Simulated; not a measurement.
# P2ZrH2O6, PBE: a self-consistent calculation at fixed positions

Program: an electronic-structure code (development build), plane waves with its own PAW datasets. The cell is a slab in vacuum. It was generated, and needn't be a real material.

## Input

Lengths are in Å, energies in eV and positions fractional. Keys for the starting density, mixing and convergence are left out.

```yaml
crystal:
  lattice:
    - [5.345582, 0.0, 0.0]
    - [-0.022375, 5.489522, 0.0]
    - [0.0, 0.0, 15.752359]
  atoms:
    - { symbol: P, position: [0.252287, 0.310198, 0.244783] }
    - { symbol: P, position: [0.259093, 0.71956, 0.055747] }
    - { symbol: Zr, position: [0.757174, 0.98912, 0.148355] }
    - { symbol: H, position: [0.243386, 0.558273, 0.241582] }
    - { symbol: H, position: [0.261299, 0.445352, 0.050084] }
    - { symbol: O, position: [0.499584, 0.214376, 0.20686] }
    - { symbol: O, position: [0.017175, 0.217652, 0.208405] }
    - { symbol: O, position: [0.748573, 0.198797, 0.047168] }
    - { symbol: O, position: [0.015614, 0.79746, 0.091039] }
    - { symbol: O, position: [0.518382, 0.799036, 0.091895] }
    - { symbol: O, position: [0.769856, 0.800408, 0.262543] }
kpoints:
  mp_grid: { grid: [4, 4, 1], shift: [0.5, 0.5, 0.0] }
magnetization:
  spin_polarized: false
scf:
  occupations: { method: fermi_dirac }
  lower_state_search: "off"
hamiltonian:
  pseudopotentials: { kind: paw }
  xc: pbe
basis:
  ecutwfc: 420
```

## Result

- Free energy: -9127.8036 eV per cell, -829.8003 eV per atom (its zero depends on the PAW datasets)
- Energy extrapolated to zero smearing: -9127.6488 eV per cell
- Valence electrons: 60
- k-points at the start of the run: 8
- Spin: not polarised

Electrons near each atom are the smooth valence density's integral over a sphere (radii in Å: P 1.39, Zr 1.40, H 0.66, O 0.95). The spheres may overlap, only waves up to 11 Å⁻¹ are summed, and the values aren't ionic charges.

| Atom | Electrons |
|---|---|
| P 1 | 7.44 |
| P 2 | 7.18 |
| Zr 3 | 10.96 |
| H 4 | 0.75 |
| H 5 | 0.64 |
| O 6 | 5.85 |
| O 7 | 5.93 |
| O 8 | 5.48 |
| O 9 | 5.97 |
| O 10 | 5.93 |
| O 11 | 5.41 |

Long-wave Fourier components of the smooth valence density, as its integral over the cell times exp(-iG·r), in electrons:

| h k l | d, Å | Re | Im |
|---|---|---|---|
| 0 0 1 | 15.752 | 30.8 | -42.5 |
| 0 0 2 | 7.876 | -10.3 | -32.2 |
| 0 1 0 | 5.489 | 14.9 | 0.55 |
| 1 0 0 | 5.346 | 0.77 | 11.7 |
| 0 0 3 | 5.251 | -11.4 | -4.51 |
| 0 1 1 | 5.184 | 6.67 | -7.57 |
| 0 1 -1 | 5.184 | 10.9 | 14.3 |
| 1 0 1 | 5.062 | 8.33 | 5.35 |
| 1 0 -1 | 5.062 | -8.59 | 7.07 |
| 0 1 2 | 4.504 | -0.17 | -3.65 |
| 0 1 -2 | 4.504 | -4.75 | 19.5 |
| 1 0 2 | 4.423 | 6.25 | -1.78 |
| 1 0 -2 | 4.423 | -8.13 | -1.86 |
| 0 0 4 | 3.938 | 2.66 | -3.57 |

This state isn't known to be the ground state.
